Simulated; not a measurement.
# O3LaV, B3LYP: a self-consistent calculation at fixed positions

Program: an electronic-structure code (development build), plane waves with its own PAW datasets. The cell matches entry 4124856 of the Crystallography Open Database, at 0.979 times its volume per atom.

## Input

Lengths are in Å, energies in eV and positions fractional. Keys for the starting density, mixing and convergence are left out.

```yaml
crystal:
  lattice:
    - [3.882833, 0.0, 0.0]
    - [0.0, 3.882833, 0.0]
    - [0.0, 0.0, 3.882833]
  atoms:
    - { symbol: O, position: [0.5, 0.5, 0.0] }
    - { symbol: O, position: [0.0, 0.5, 0.5] }
    - { symbol: O, position: [0.5, 0.0, 0.5] }
    - { symbol: La, position: [0.0, 0.0, 0.0] }
    - { symbol: V, position: [0.5, 0.5, 0.5], spin: 2.0 }
kpoints:
  mp_grid: { grid: [5, 5, 5], shift: [0, 0, 0] }
magnetization:
  spin_polarized: true
scf:
  occupations: { method: methfessel_paxton, width: 0.0734 }
hamiltonian:
  pseudopotentials: { kind: paw }
  xc: b3lyp
basis:
  ecutwfc: 420
```

## Result

- Free energy: -10899.2468 eV per cell, -2179.8494 eV per atom (its zero depends on the PAW datasets)
- Energy extrapolated to zero smearing: -10899.2468 eV per cell
- Valence electrons: 42
- k-points at the start of the run: 10
- Spin: collinear
- Total spin moment of the cell: about 2.0 μB

Electrons near each atom are the smooth valence density's integral over a sphere (radii in Å: O 0.95, La 1.40, V 1.40). The spheres may overlap, only waves up to 11 Å⁻¹ are summed, and the values aren't ionic charges. The spin moments are the program's own, from other spheres that don't overlap.

| Atom | Electrons | Spin moment, μB |
|---|---|---|
| O 1 | 5.82 | 0.03 |
| O 2 | 5.82 | 0.03 |
| O 3 | 5.82 | 0.03 |
| La 4 | 8.05 | 0.02 |
| V 5 | 13.43 | 1.45 |

Long-wave Fourier components of the smooth valence density, as the integral over the cell of the density times exp(-iG·r), in electrons:

| h k l | d, Å | Re | Im |
|---|---|---|---|
| 0 0 1 | 3.883 | -9.15 | 0.00 |
| 0 1 0 | 3.883 | -9.15 | 0.00 |
| 1 0 0 | 3.883 | -9.15 | 0.00 |
| 0 1 1 | 2.746 | 6.91 | 0.00 |
| 0 1 -1 | 2.746 | 6.80 | 0.00 |
| 1 0 1 | 2.746 | 6.80 | 0.00 |
| 1 0 -1 | 2.746 | 6.91 | 0.00 |
| 1 1 0 | 2.746 | 6.80 | 0.00 |
| 1 -1 0 | 2.746 | 6.91 | 0.00 |
| 1 1 1 | 2.242 | 6.31 | 0.00 |
| 1 1 -1 | 2.242 | 6.31 | 0.00 |
| 1 -1 1 | 2.242 | 6.31 | 0.00 |
| 1 -1 -1 | 2.242 | 6.22 | 0.00 |
| 0 0 2 | 1.941 | 15.6 | 0.00 |

This state isn't known to be the ground state. A hybrid can settle in a wrong state on a partly filled d or f shell, so these values are doubtful.
